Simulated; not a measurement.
# P2Tl2O8, PBE: a self-consistent calculation at fixed positions

Program: an electronic-structure code (development build), plane waves with its own PAW datasets. The cell is a slab in vacuum. It was generated, and needn't be a real material.

## Input

Lengths are in Å, energies in eV and positions fractional. Keys for the starting density, mixing and convergence are left out.

```yaml
crystal:
  lattice:
    - [4.963947, 0.0, 0.0]
    - [1.838289, -4.562523, 0.0]
    - [0.0, 0.0, 14.70841]
  atoms:
    - { symbol: P, position: [0.361236, 0.350738, 0.044335] }
    - { symbol: P, position: [0.669316, 0.659923, 0.289001] }
    - { symbol: Tl, position: [0.986394, 0.998865, 0.160006] }
    - { symbol: Tl, position: [0.018409, 0.007651, 0.419729] }
    - { symbol: O, position: [0.692681, 0.227984, 0.048429] }
    - { symbol: O, position: [0.297516, 0.784734, 0.290825] }
    - { symbol: O, position: [0.75897, 0.314728, 0.296512] }
    - { symbol: O, position: [0.23471, 0.685082, 0.046611] }
    - { symbol: O, position: [0.209308, 0.268843, 0.13455] }
    - { symbol: O, position: [0.73812, 0.778785, 0.392285] }
    - { symbol: O, position: [0.742749, 0.738558, 0.199296] }
    - { symbol: O, position: [0.277536, 0.226934, 0.452627] }
kpoints:
  mp_grid: { grid: [4, 4, 1], shift: [0.0, 0.0, 0.0] }
magnetization:
  spin_polarized: false
scf:
  occupations: { method: fermi_dirac }
  lower_state_search: "off"
hamiltonian:
  pseudopotentials: { kind: paw }
  xc: pbe
basis:
  ecutwfc: 420
```

## Result

- Free energy: -28931.6311 eV per cell, -2410.9693 eV per atom (its zero depends on the PAW datasets)
- Energy extrapolated to zero smearing: -28931.5110 eV per cell
- Valence electrons: 84
- k-points at the start of the run: 10
- Spin: not polarised

Electrons near each atom are the smooth valence density's integral over a sphere (radii in Å: P 1.39, Tl 1.40, O 0.95). The spheres may overlap, only waves up to 11 Å⁻¹ are summed, and the values aren't ionic charges.

| Atom | Electrons |
|---|---|
| P 1 | 7.78 |
| P 2 | 8.42 |
| Tl 3 | 11.26 |
| Tl 4 | 11.27 |
| O 5 | 5.82 |
| O 6 | 5.68 |
| O 7 | 5.78 |
| O 8 | 5.81 |
| O 9 | 5.74 |
| O 10 | 5.65 |
| O 11 | 5.94 |
| O 12 | 5.37 |

Long-wave Fourier components of the smooth valence density, as its integral over the cell times exp(-iG·r), in electrons:

| h k l | d, Å | Re | Im |
|---|---|---|---|
| 0 0 1 | 14.708 | 2.72 | -53.0 |
| 0 0 2 | 7.354 | 1.48 | -1.59 |
| 0 0 3 | 4.903 | -1.15 | -21.1 |
| 1 0 0 | 4.604 | 12.6 | 0.05 |
| 0 1 0 | 4.562 | 13.9 | -0.40 |
| 1 0 1 | 4.394 | 1.49 | -11.5 |
| 1 0 -1 | 4.394 | -8.31 | 6.40 |
| 0 1 1 | 4.358 | -2.90 | -12.2 |
| 0 1 -1 | 4.358 | -11.7 | 5.72 |
| 1 1 0 | 4.095 | 13.2 | -0.95 |
| 1 1 1 | 3.945 | 1.73 | 1.17 |
| 1 1 -1 | 3.945 | 12.3 | 17.3 |
| 1 0 2 | 3.902 | -5.05 | -13.0 |
| 1 0 -2 | 3.902 | 4.80 | -9.00 |

This state isn't known to be the ground state.
